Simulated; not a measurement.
# O2NaTlW2S4, r2SCAN: a self-consistent calculation at fixed positions

Program: an electronic-structure code (development build), plane waves with its own PAW datasets. The cell is a stack of two films. It was generated, and needn't be a real material.

## Input

Lengths are in Å, energies in eV and positions fractional. Keys for the starting density, mixing and convergence are left out.

```yaml
crystal:
  lattice:
    - [3.407263, -0.00789, 0.011541]
    - [1.696796, 2.771465, -0.007166]
    - [0.064762, -0.083825, 18.676395]
  atoms:
    - { symbol: O, position: [0.001658, 0.946302, 0.200351] }
    - { symbol: O, position: [0.671425, 0.721405, 0.038683] }
    - { symbol: Na, position: [0.339456, 0.273384, 0.118683] }
    - { symbol: Tl, position: [0.766305, 0.528015, 0.288111] }
    - { symbol: W, position: [0.083295, 0.363264, 0.490367] }
    - { symbol: W, position: [0.488236, 0.704299, 0.824129] }
    - { symbol: S, position: [0.093407, 0.409623, 0.743722] }
    - { symbol: S, position: [0.365414, 0.749157, 0.419957] }
    - { symbol: S, position: [0.065836, 0.457073, 0.902737] }
    - { symbol: S, position: [0.33444, 0.773493, 0.576945] }
kpoints:
  mp_grid: { grid: [6, 6, 1], shift: [0.0, 0.5, 0.5] }
magnetization:
  spin_polarized: false
scf:
  occupations: { method: gaussian, width: 0.0802 }
  lower_state_search: "off"
hamiltonian:
  pseudopotentials: { kind: paw }
  xc: r2scan
basis:
  ecutwfc: 500
```

## Result

- Free energy: -38499.9354 eV per cell, -3849.9935 eV per atom (its zero depends on the PAW datasets)
- Energy extrapolated to zero smearing: -38499.9133 eV per cell
- Valence electrons: 86
- k-points at the start of the run: 18
- Spin: not polarised

Electrons near each atom are the smooth valence density's integral over a sphere (radii in Å: O 0.95, Na 1.40, Tl 1.40, W 1.40, S 1.32). The spheres may overlap, only waves up to 11 Å⁻¹ are summed, and the values aren't ionic charges.

| Atom | Electrons |
|---|---|
| O 1 | 5.50 |
| O 2 | 5.27 |
| Na 3 | 8.43 |
| Tl 4 | 11.27 |
| W 5 | 12.81 |
| W 6 | 12.64 |
| S 7 | 5.54 |
| S 8 | 5.89 |
| S 9 | 5.50 |
| S 10 | 5.42 |

Long-wave Fourier components of the smooth valence density, as its integral over the cell times exp(-iG·r), in electrons:

| h k l | d, Å | Re | Im |
|---|---|---|---|
| 0 0 1 | 18.675 | -2.10 | -4.98 |
| 0 0 2 | 9.338 | -1.96 | 7.47 |
| 0 0 3 | 6.225 | -22.9 | -2.97 |
| 0 0 4 | 4.669 | 7.53 | -12.6 |
| 0 0 5 | 3.735 | -7.78 | -8.62 |
| 0 0 6 | 3.113 | 3.41 | 7.71 |
| 1 0 0 | 2.910 | 0.04 | -5.64 |
| 1 1 0 | 2.898 | -11.4 | -15.1 |
| 1 0 1 | 2.880 | -2.59 | -1.02 |
| 1 0 -1 | 2.871 | -14.0 | 8.95 |
| 1 1 1 | 2.864 | 0.18 | 5.72 |
| 1 1 -1 | 2.863 | -5.45 | 4.10 |
| 1 0 2 | 2.787 | -4.33 | -7.94 |
| 0 1 0 | 2.775 | -13.9 | 4.24 |

This state isn't known to be the ground state.
